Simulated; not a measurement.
# CuCoAs, LDA with spin-orbit coupling: a self-consistent calculation at fixed positions

Program: an electronic-structure code (development build), plane waves with its own PAW datasets. The cell is a known structure type with other elements put in, then strained and with its atoms displaced. It was generated, and needn't be a real material.

## Input

Lengths are in Å, energies in eV and positions fractional. Keys for the starting density, mixing and convergence are left out.

```yaml
crystal:
  lattice:
    - [0.000434, 2.901237, 2.897744]
    - [2.900109, 0.000549, 2.897629]
    - [2.900496, 2.901509, 0.000161]
  atoms:
    - { symbol: Cu, position: [0.238944, 0.268822, 0.238989] }
    - { symbol: Co, position: [0.99272, 0.009199, 0.998634] }
    - { symbol: As, position: [0.492783, 0.478204, 0.509073] }
kpoints:
  mp_grid: { grid: [5, 5, 5], shift: [0.0, 0.0, 0.0] }
magnetization:
  noncollinear: true
  spin_orbit: true
scf:
  occupations: { method: fermi_dirac }
hamiltonian:
  pseudopotentials: { kind: paw_fr }
  xc: lda
basis:
  ecutwfc: 420
```

## Result

- Free energy: -16391.3130 eV per cell, -5463.7710 eV per atom (its zero depends on the PAW datasets)
- Energy extrapolated to zero smearing: -16391.2378 eV per cell
- Valence electrons: 51
- k-points at the start of the run: 63
- Spin: spinor wavefunctions, with every site's spin moment under 0.01 μB

Electrons near each atom are the smooth valence density's integral over a sphere (radii in Å: Cu 1.40, Co 1.39, As 1.40). The spheres may overlap, only waves up to 11 Å⁻¹ are summed, and the values aren't ionic charges.

| Atom | Electrons |
|---|---|
| Cu 1 | 18.76 |
| Co 2 | 16.29 |
| As 3 | 13.91 |

Long-wave Fourier components of the smooth valence density, as its integral over the cell times exp(-iG·r), in electrons:

| h k l | d, Å | Re | Im |
|---|---|---|---|
| 1 1 1 | 3.349 | 2.34 | 13.8 |
| 0 0 1 | 3.348 | 3.64 | -14.5 |
| 1 0 0 | 3.348 | 3.62 | -15.1 |
| 0 1 0 | 3.348 | 0.84 | -17.3 |
| 1 0 1 | 2.901 | 7.93 | -1.43 |
| 0 1 1 | 2.900 | 7.78 | 0.87 |
| 1 1 0 | 2.898 | 7.66 | 2.31 |
| 1 1 2 | 2.051 | 28.6 | 1.58 |
| 1 -1 0 | 2.051 | 28.4 | 2.51 |
| 2 1 1 | 2.050 | 28.5 | 2.69 |
| 0 1 -1 | 2.050 | 28.3 | -1.41 |
| 1 2 1 | 2.050 | 28.3 | 0.15 |
| 1 0 -1 | 2.050 | 28.6 | 1.11 |
| 2 1 2 | 1.749 | 3.94 | -10.2 |

A later search on this cell and these settings reached a lower state, so the state above isn't the ground state.
